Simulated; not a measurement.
# Fe, PBE: a self-consistent calculation at fixed positions

Program: an electronic-structure code (development build), plane waves with its own PAW datasets. The system is an isolated atom, molecule or cluster in a periodic box.

## Input

Lengths are in Å, energies in eV and positions fractional. Keys for the starting density, mixing and convergence are left out.

```yaml
crystal:
  lattice:
    - [7.861929, 0.0, 0.0]
    - [0.0, 7.861929, 0.0]
    - [0.0, 0.0, 7.861929]
  atoms:
    - { symbol: Fe, position: [0.5, 0.5, 0.5], spin: 4.0 }
kpoints:
  mp_grid: { grid: [1, 1, 1], shift: [0.0, 0.0, 0.0] }
magnetization:
  spin_polarized: true
scf:
  occupations: { method: gaussian, width: 0.061 }
hamiltonian:
  pseudopotentials: { kind: paw }
  xc: pbe
basis:
  ecutwfc: 420
```

## Result

- Free energy: -4475.6363 eV per cell, -4475.6363 eV per atom (its zero depends on the PAW datasets)
- Energy extrapolated to zero smearing: -4475.6360 eV per cell
- Valence electrons: 16
- k-points at the start of the run: 1 (the crystal's symmetry wasn't imposed)
- Spin: collinear
- Total spin moment of the cell: about 4.0 μB

Electrons near each atom are the smooth valence density's integral over a sphere (radii in Å: Fe 1.40). The spheres may overlap, only waves up to 11 Å⁻¹ are summed, and the values aren't ionic charges. The spin moments are the program's own, from other spheres that don't overlap.

| Atom | Electrons | Spin moment, μB |
|---|---|---|
| Fe 1 | 14.72 | 4.00 |

Long-wave Fourier components of the smooth valence density, as its integral over the cell times exp(-iG·r), in electrons:

| h k l | d, Å | Re | Im |
|---|---|---|---|
| 0 0 1 | 7.862 | -14.9 | 0.00 |
| 0 1 0 | 7.862 | -14.9 | 0.00 |
| 1 0 0 | 7.862 | -15.1 | 0.00 |
| 0 1 1 | 5.559 | 14.1 | 0.00 |
| 0 1 -1 | 5.559 | 14.1 | 0.00 |
| 1 0 1 | 5.559 | 14.2 | 0.00 |
| 1 0 -1 | 5.559 | 14.2 | 0.00 |
| 1 1 0 | 5.559 | 14.2 | 0.00 |
| 1 -1 0 | 5.559 | 14.2 | 0.00 |
| 1 1 1 | 4.539 | -13.4 | 0.00 |
| 1 1 -1 | 4.539 | -13.4 | 0.00 |
| 1 -1 1 | 4.539 | -13.4 | 0.00 |
| 1 -1 -1 | 4.539 | -13.4 | 0.00 |
| 0 0 2 | 3.931 | 12.7 | 0.00 |

This state isn't known to be the ground state.
